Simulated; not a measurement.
# CdP, PBE: a self-consistent calculation at fixed positions

Program: an electronic-structure code (development build), plane waves with its own PAW datasets. The system is an isolated atom, molecule or cluster in a periodic box.

## Input

Lengths are in Å, energies in eV and positions fractional. Keys for the starting density, mixing and convergence are left out.

```yaml
crystal:
  lattice:
    - [7.93017, 0.0, 0.0]
    - [0.0, 9.267084, 0.0]
    - [0.0, 0.0, 7.228335]
  atoms:
    - { symbol: Cd, position: [0.442283, 0.559676, 0.446488] }
    - { symbol: P, position: [0.122599, 0.518607, 0.429344] }
kpoints:
  mp_grid: { grid: [1, 1, 1], shift: [0.0, 0.0, 0.0] }
magnetization:
  spin_polarized: false
scf:
  occupations: { method: fermi_dirac }
  lower_state_search: "off"
hamiltonian:
  pseudopotentials: { kind: paw }
  xc: pbe
basis:
  ecutwfc: 420
```

## Result

- Free energy: -9005.7671 eV per cell, -4502.8835 eV per atom (its zero depends on the PAW datasets)
- Energy extrapolated to zero smearing: -9005.5962 eV per cell
- Valence electrons: 25
- k-points at the start of the run: 1
- Spin: not polarised

Electrons near each atom are the smooth valence density's integral over a sphere (radii in Å: Cd 1.40, P 1.39). The spheres may overlap, only waves up to 11 Å⁻¹ are summed, and the values aren't ionic charges.

| Atom | Electrons |
|---|---|
| Cd 1 | 18.58 |
| P 2 | 3.91 |

Long-wave Fourier components of the smooth valence density, as its integral over the cell times exp(-iG·r), in electrons:

| h k l | d, Å | Re | Im |
|---|---|---|---|
| 0 1 0 | 9.267 | -22.1 | 7.43 |
| 1 0 0 | 7.930 | -14.1 | -9.81 |
| 0 0 1 | 7.228 | -21.1 | -7.86 |
| 1 1 0 | 6.025 | 15.2 | 2.99 |
| 1 -1 0 | 6.025 | 9.97 | 14.4 |
| 0 1 1 | 5.700 | 21.1 | 0.53 |
| 0 1 -1 | 5.700 | 16.4 | -13.4 |
| 1 0 1 | 5.342 | 9.69 | 12.4 |
| 1 0 -1 | 5.342 | 16.0 | 3.95 |
| 0 2 0 | 4.633 | 15.2 | -12.0 |
| 1 1 1 | 4.628 | -12.7 | -6.76 |
| 1 1 -1 | 4.628 | -14.8 | 2.44 |
| 1 -1 1 | 4.628 | -4.71 | -15.3 |
| 1 -1 -1 | 4.628 | -13.8 | -9.36 |

This state isn't known to be the ground state.
